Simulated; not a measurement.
# Se10In2, a composed functional: a self-consistent calculation at fixed positions

Program: an electronic-structure code (development build), plane waves with its own PAW datasets. The cell is a slab in vacuum. It was generated, and needn't be a real material.

## Input

Lengths are in Å, energies in eV and positions fractional. Keys for the starting density, mixing and convergence are left out.

```yaml
crystal:
  lattice:
    - [7.233559, 0.0, 0.0]
    - [0.145981, 8.461409, 0.0]
    - [0.0, 0.0, 18.331871]
  atoms:
    - { symbol: Se, position: [0.504697, 0.016374, 0.113459] }
    - { symbol: Se, position: [0.983515, 0.514996, 0.227678] }
    - { symbol: Se, position: [0.500236, 0.484063, 0.117839] }
    - { symbol: Se, position: [0.994031, 0.981065, 0.230847] }
    - { symbol: Se, position: [0.25672, 0.745806, 0.056598] }
    - { symbol: Se, position: [0.995163, 0.252997, 0.120754] }
    - { symbol: Se, position: [0.739892, 0.754932, 0.055359] }
    - { symbol: Se, position: [0.233214, 0.252822, 0.286237] }
    - { symbol: Se, position: [0.489274, 0.74169, 0.23373] }
    - { symbol: Se, position: [0.729588, 0.251901, 0.291752] }
    - { symbol: In, position: [0.498569, 0.752993, 0.118156] }
    - { symbol: In, position: [0.982488, 0.255677, 0.234389] }
kpoints:
  mp_grid: { grid: [3, 2, 1], shift: [0.5, 0.5, 0.0] }
magnetization:
  spin_polarized: false
scf:
  occupations: { method: cold, width: 0.2455 }
  lower_state_search: "off"
hamiltonian:
  pseudopotentials: { kind: paw }
  xc: { exchange: r2scan, correlation: pbesol }
basis:
  ecutwfc: 500
```

## Result

- Free energy: -66054.9232 eV per cell, -5504.5769 eV per atom (its zero depends on the PAW datasets)
- Energy extrapolated to zero smearing: -66054.9405 eV per cell
- Valence electrons: 186
- k-points at the start of the run: 3
- Spin: not polarised

Electrons near each atom are the smooth valence density's integral over a sphere (radii in Å: Se 1.40, In 1.40). The spheres may overlap, only waves up to 11 Å⁻¹ are summed, and the values aren't ionic charges.

| Atom | Electrons |
|---|---|
| Se 1 | 14.92 |
| Se 2 | 14.95 |
| Se 3 | 14.86 |
| Se 4 | 14.83 |
| Se 5 | 15.21 |
| Se 6 | 15.19 |
| Se 7 | 15.18 |
| Se 8 | 15.27 |
| Se 9 | 15.15 |
| Se 10 | 15.17 |
| In 11 | 13.22 |
| In 12 | 13.31 |

Long-wave Fourier components of the smooth valence density, as its integral over the cell times exp(-iG·r), in electrons:

| h k l | d, Å | Re | Im |
|---|---|---|---|
| 0 0 1 | 18.332 | 73.4 | -142 |
| 0 0 2 | 9.166 | -54.3 | -76.0 |
| 0 1 0 | 8.461 | -1.67 | 0.13 |
| 0 1 1 | 7.683 | -16.7 | 33.6 |
| 0 1 -1 | 7.683 | 16.7 | 29.7 |
| 1 0 0 | 7.232 | -2.09 | 3.08 |
| 1 0 1 | 6.728 | -14.9 | -7.28 |
| 1 0 -1 | 6.728 | -20.0 | 8.08 |
| 0 1 2 | 6.217 | 29.8 | 41.8 |
| 0 1 -2 | 6.217 | -25.3 | 40.4 |
| 0 0 3 | 6.111 | -17.5 | 3.92 |
| 1 0 2 | 5.678 | -27.9 | 17.3 |
| 1 0 -2 | 5.678 | -28.4 | -20.2 |
| 1 1 0 | 5.545 | 2.41 | -44.4 |

This state isn't known to be the ground state.
